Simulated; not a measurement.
# Ca2PdBrO2, r2SCAN: a self-consistent calculation at fixed positions

Program: an electronic-structure code (development build), plane waves with its own PAW datasets. The cell is a known structure type with other elements put in, then strained and with its atoms displaced. It was generated, and needn't be a real material.

## Input

Lengths are in Å, energies in eV and positions fractional. Keys for the starting density, mixing and convergence are left out.

```yaml
crystal:
  lattice:
    - [1.885587, 3.281504, 0.00936]
    - [-1.901725, 3.290821, 0.008728]
    - [-1.894853, 1.12471, 8.973797]
  atoms:
    - { symbol: Ca, position: [0.674115, 0.59319, 0.233719] }
    - { symbol: Ca, position: [0.209683, 0.53494, 0.732837] }
    - { symbol: Pd, position: [0.540862, 0.962212, 0.484285] }
    - { symbol: Br, position: [0.000788, 0.005273, 0.996003] }
    - { symbol: O, position: [0.396083, 0.145419, 0.276852] }
    - { symbol: O, position: [0.607448, 0.854187, 0.687117] }
kpoints:
  mp_grid: { grid: [6, 6, 2], shift: [0.0, 0.5, 0.0] }
magnetization:
  spin_polarized: false
scf:
  occupations: { method: fermi_dirac, width: 0.0987 }
  lower_state_search: "off"
hamiltonian:
  pseudopotentials: { kind: paw }
  xc: r2scan
basis:
  ecutwfc: 500
```

## Result

- Free energy: -14565.0490 eV per cell, -2427.5082 eV per atom (its zero depends on the PAW datasets)
- Energy extrapolated to zero smearing: -14564.9626 eV per cell
- Valence electrons: 57
- k-points at the start of the run: 36
- Spin: not polarised

Electrons near each atom are the smooth valence density's integral over a sphere (radii in Å: Ca 1.40, Pd 1.40, Br 1.40, O 0.95). The spheres may overlap, only waves up to 11 Å⁻¹ are summed, and the values aren't ionic charges.

| Atom | Electrons |
|---|---|
| Ca 1 | 8.83 |
| Ca 2 | 8.77 |
| Pd 3 | 17.84 |
| Br 4 | 6.17 |
| O 5 | 5.81 |
| O 6 | 5.84 |

Long-wave Fourier components of the smooth valence density, as its integral over the cell times exp(-iG·r), in electrons:

| h k l | d, Å | Re | Im |
|---|---|---|---|
| 0 0 1 | 8.971 | -13.8 | -1.92 |
| 0 0 2 | 4.486 | -4.09 | -2.00 |
| 0 1 1 | 3.265 | -15.0 | -5.79 |
| 1 1 0 | 3.260 | -19.1 | 0.21 |
| 1 0 0 | 3.252 | -17.4 | 2.76 |
| 1 1 1 | 3.196 | 8.26 | 0.61 |
| 0 1 0 | 3.193 | 10.0 | 7.35 |
| 1 0 -1 | 3.179 | 10.8 | -8.29 |
| 0 0 3 | 2.990 | -1.81 | -0.90 |
| 0 1 2 | 2.957 | 23.1 | 2.62 |
| 1 0 1 | 2.948 | 20.6 | 2.89 |
| 1 1 -1 | 2.946 | 25.4 | -3.13 |
| 1 1 2 | 2.812 | -1.53 | -0.48 |
| 0 1 -1 | 2.803 | -4.79 | -1.33 |

This state isn't known to be the ground state.
